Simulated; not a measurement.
# Ga3PrTi2O2Br2, PBE: a self-consistent calculation at fixed positions

Program: an electronic-structure code (development build), plane waves with its own PAW datasets. The cell is a stack of two films. It was generated, and needn't be a real material.

## Input

Lengths are in Å, energies in eV and positions fractional. Keys for the starting density, mixing and convergence are left out.

```yaml
crystal:
  lattice:
    - [4.062411, -0.002218, 0.003186]
    - [-0.002136, 3.894068, -0.00078]
    - [0.010356, -0.002634, 13.195643]
  atoms:
    - { symbol: Ga, position: [0.943934, 0.101816, 0.11321] }
    - { symbol: Ga, position: [0.945509, 0.611583, 0.290307] }
    - { symbol: Ga, position: [0.426574, 0.660318, 0.109766] }
    - { symbol: Pr, position: [0.444038, 0.112149, 0.306233] }
    - { symbol: Ti, position: [0.556913, 0.095011, 0.590093] }
    - { symbol: Ti, position: [0.963203, 0.63272, 0.494222] }
    - { symbol: O, position: [0.499979, 0.584631, 0.508591] }
    - { symbol: O, position: [0.019576, 0.108873, 0.582997] }
    - { symbol: Br, position: [0.506829, 0.641513, 0.696284] }
    - { symbol: Br, position: [0.015978, 0.16947, 0.914582] }
kpoints:
  mp_grid: { grid: [5, 5, 2], shift: [0.0, 0.0, 0.5] }
magnetization:
  spin_polarized: false
scf:
  occupations: { method: fermi_dirac }
  lower_state_search: "off"
hamiltonian:
  pseudopotentials: { kind: paw }
  xc: pbe
basis:
  ecutwfc: 420
```

## Result

- Free energy: -29988.7494 eV per cell, -2998.8749 eV per atom (its zero depends on the PAW datasets)
- Energy extrapolated to zero smearing: -29988.4745 eV per cell
- Valence electrons: 102
- k-points at the start of the run: 25
- Spin: not polarised

Electrons near each atom are the smooth valence density's integral over a sphere (radii in Å: Ga 1.40, Pr 1.40, Ti 1.40, O 0.95, Br 1.40). The spheres may overlap, only waves up to 11 Å⁻¹ are summed, and the values aren't ionic charges.

| Atom | Electrons |
|---|---|
| Ga 1 | 11.87 |
| Ga 2 | 12.26 |
| Ga 3 | 11.81 |
| Pr 4 | 10.52 |
| Ti 5 | 11.47 |
| Ti 6 | 11.10 |
| O 7 | 5.69 |
| O 8 | 5.68 |
| Br 9 | 6.27 |
| Br 10 | 5.96 |

Long-wave Fourier components of the smooth valence density, as its integral over the cell times exp(-iG·r), in electrons:

| h k l | d, Å | Re | Im |
|---|---|---|---|
| 0 0 1 | 13.196 | -16.8 | -21.4 |
| 0 0 2 | 6.598 | 7.14 | -23.2 |
| 0 0 3 | 4.399 | -5.44 | 10.1 |
| 1 0 0 | 4.062 | 3.30 | 4.08 |
| 0 1 0 | 3.894 | 1.00 | 4.82 |
| 1 0 1 | 3.884 | 3.30 | -12.6 |
| 1 0 -1 | 3.881 | 5.07 | 2.10 |
| 0 1 -1 | 3.735 | -1.25 | -8.77 |
| 0 1 1 | 3.734 | 11.6 | 0.65 |
| 1 0 2 | 3.462 | 4.38 | 10.2 |
| 1 0 -2 | 3.457 | 1.88 | -8.09 |
| 0 1 -2 | 3.354 | 1.18 | 8.90 |
| 0 1 2 | 3.353 | 0.19 | -9.56 |
| 0 0 4 | 3.299 | -8.13 | -24.4 |

This state isn't known to be the ground state.
